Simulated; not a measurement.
# Sr2Ti2O8, r2SCAN: a self-consistent calculation at fixed positions

Program: an electronic-structure code (development build), plane waves with its own PAW datasets. The cell is a known structure type with other elements put in, at an estimated volume. It was generated, and needn't be a real material.

## Input

Lengths are in Å, energies in eV and positions fractional. Keys for the starting density, mixing and convergence are left out.

```yaml
crystal:
  lattice:
    - [0.0, 5.307631, 0.0]
    - [5.307631, 0.0, 0.0]
    - [2.653815, 2.653815, -5.758822]
  atoms:
    - { symbol: Sr, position: [0.875, 0.625, 0.75] }
    - { symbol: Sr, position: [0.125, 0.375, 0.25] }
    - { symbol: Ti, position: [0.375, 0.125, 0.75] }
    - { symbol: Ti, position: [0.625, 0.875, 0.25] }
    - { symbol: O, position: [0.21999, 0.36066, 0.58272] }
    - { symbol: O, position: [0.86066, 0.19729, 0.08272] }
    - { symbol: O, position: [0.69729, 0.05662, 0.58272] }
    - { symbol: O, position: [0.55662, 0.71999, 0.08272] }
    - { symbol: O, position: [0.78001, 0.63934, 0.41728] }
    - { symbol: O, position: [0.13934, 0.80271, 0.91728] }
    - { symbol: O, position: [0.30271, 0.94338, 0.41728] }
    - { symbol: O, position: [0.44338, 0.28001, 0.91728] }
kpoints:
  mp_grid: { grid: [4, 4, 3], shift: [0.0, 0.0, 0.5] }
magnetization:
  spin_polarized: false
scf:
  occupations: { method: methfessel_paxton, width: 0.0136 }
  lower_state_search: "off"
hamiltonian:
  pseudopotentials: { kind: paw }
  xc: r2scan
basis:
  ecutwfc: 500
```

## Result

- Free energy: -16674.2144 eV per cell, -1389.5179 eV per atom (its zero depends on the PAW datasets)
- Energy extrapolated to zero smearing: -16674.2143 eV per cell
- Valence electrons: 92
- k-points at the start of the run: 26
- Spin: not polarised

Electrons near each atom are the smooth valence density's integral over a sphere (radii in Å: Sr 1.40, Ti 1.40, O 0.95). The spheres may overlap, only waves up to 11 Å⁻¹ are summed, and the values aren't ionic charges.

| Atom | Electrons |
|---|---|
| Sr 1 | 8.14 |
| Sr 2 | 8.14 |
| Ti 3 | 12.85 |
| Ti 4 | 12.85 |
| O 5 | 5.63 |
| O 6 | 5.63 |
| O 7 | 5.63 |
| O 8 | 5.63 |
| O 9 | 5.63 |
| O 10 | 5.63 |
| O 11 | 5.63 |
| O 12 | 5.63 |

Long-wave Fourier components of the smooth valence density, as its integral over the cell times exp(-iG·r), in electrons:

| h k l | d, Å | Re | Im |
|---|---|---|---|
| 1 0 1 | 4.820 | 8.04 | 0.00 |
| 0 1 0 | 4.820 | 8.04 | 0.00 |
| 0 1 1 | 4.820 | 8.04 | 0.00 |
| 1 0 0 | 4.820 | -8.04 | 0.00 |
| 1 1 2 | 3.144 | 25.6 | 0.00 |
| 1 1 0 | 3.144 | -25.6 | 0.00 |
| 1 -1 1 | 3.144 | 25.6 | 0.00 |
| 1 -1 -1 | 3.144 | -25.6 | 0.00 |
| 0 1 2 | 3.111 | -10.1 | 0.00 |
| 0 1 -1 | 3.111 | -10.1 | 0.00 |
| 1 0 2 | 3.111 | 10.1 | 0.00 |
| 1 0 -1 | 3.111 | -10.1 | 0.00 |
| 0 0 2 | 2.879 | -5.25 | 0.00 |
| 0 2 1 | 2.654 | -0.62 | 0.00 |

This state isn't known to be the ground state.
